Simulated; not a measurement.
# AlH, PBE: a self-consistent calculation at fixed positions

Program: an electronic-structure code (development build), plane waves with its own PAW datasets. The system is an isolated atom, molecule or cluster in a periodic box.

## Input

Lengths are in Å, energies in eV and positions fractional. Keys for the starting density, mixing and convergence are left out.

```yaml
crystal:
  lattice:
    - [11.27896, 0.0, 0.0]
    - [0.0, 11.604555, 0.0]
    - [0.0, 0.0, 11.967616]
  atoms:
    - { symbol: Al, position: [0.523191557, 0.473994033, 0.448408881], spin: 1.0 }
    - { symbol: H, position: [0.476808443, 0.526005967, 0.551591119], spin: 1.0 }
kpoints:
  mp_grid: { grid: [1, 1, 1], shift: [0.0, 0.0, 0.0] }
magnetization:
  spin_polarized: true
scf:
  occupations: { method: fermi_dirac }
hamiltonian:
  pseudopotentials: { kind: paw }
  xc: pbe
basis:
  ecutwfc: 420
```

## Result

- Free energy: -550.4133 eV per cell, -275.2066 eV per atom (its zero depends on the PAW datasets)
- Energy extrapolated to zero smearing: -550.4132 eV per cell
- Valence electrons: 4
- k-points at the start of the run: 1
- Spin: collinear, with every site's spin moment under 0.01 μB

Electrons near each atom are the smooth valence density's integral over a sphere (radii in Å: Al 1.40, H 0.66). The spheres may overlap, only waves up to 11 Å⁻¹ are summed, and the values aren't ionic charges.

| Atom | Electrons |
|---|---|
| Al 1 | 1.92 |
| H 2 | 0.76 |

Long-wave Fourier components of the smooth valence density, as its integral over the cell times exp(-iG·r), in electrons:

| h k l | d, Å | Re | Im |
|---|---|---|---|
| 0 0 1 | 11.968 | -3.39 | -0.57 |
| 0 1 0 | 11.605 | -3.61 | -0.29 |
| 1 0 0 | 11.279 | -3.61 | 0.26 |
| 0 1 1 | 8.331 | 2.78 | 0.67 |
| 0 1 -1 | 8.331 | 3.36 | -0.24 |
| 1 0 1 | 8.208 | 3.32 | 0.27 |
| 1 0 -1 | 8.208 | 2.81 | -0.64 |
| 1 1 0 | 8.088 | 3.39 | 0.03 |
| 1 -1 0 | 8.088 | 3.14 | -0.45 |
| 1 1 1 | 6.701 | -2.87 | -0.41 |
| 1 1 -1 | 6.701 | -2.93 | 0.37 |
| 1 -1 1 | 6.701 | -3.16 | -0.02 |
| 1 -1 -1 | 6.701 | -2.20 | 0.64 |
| 0 0 2 | 5.984 | 2.05 | 0.56 |

This state isn't known to be the ground state.
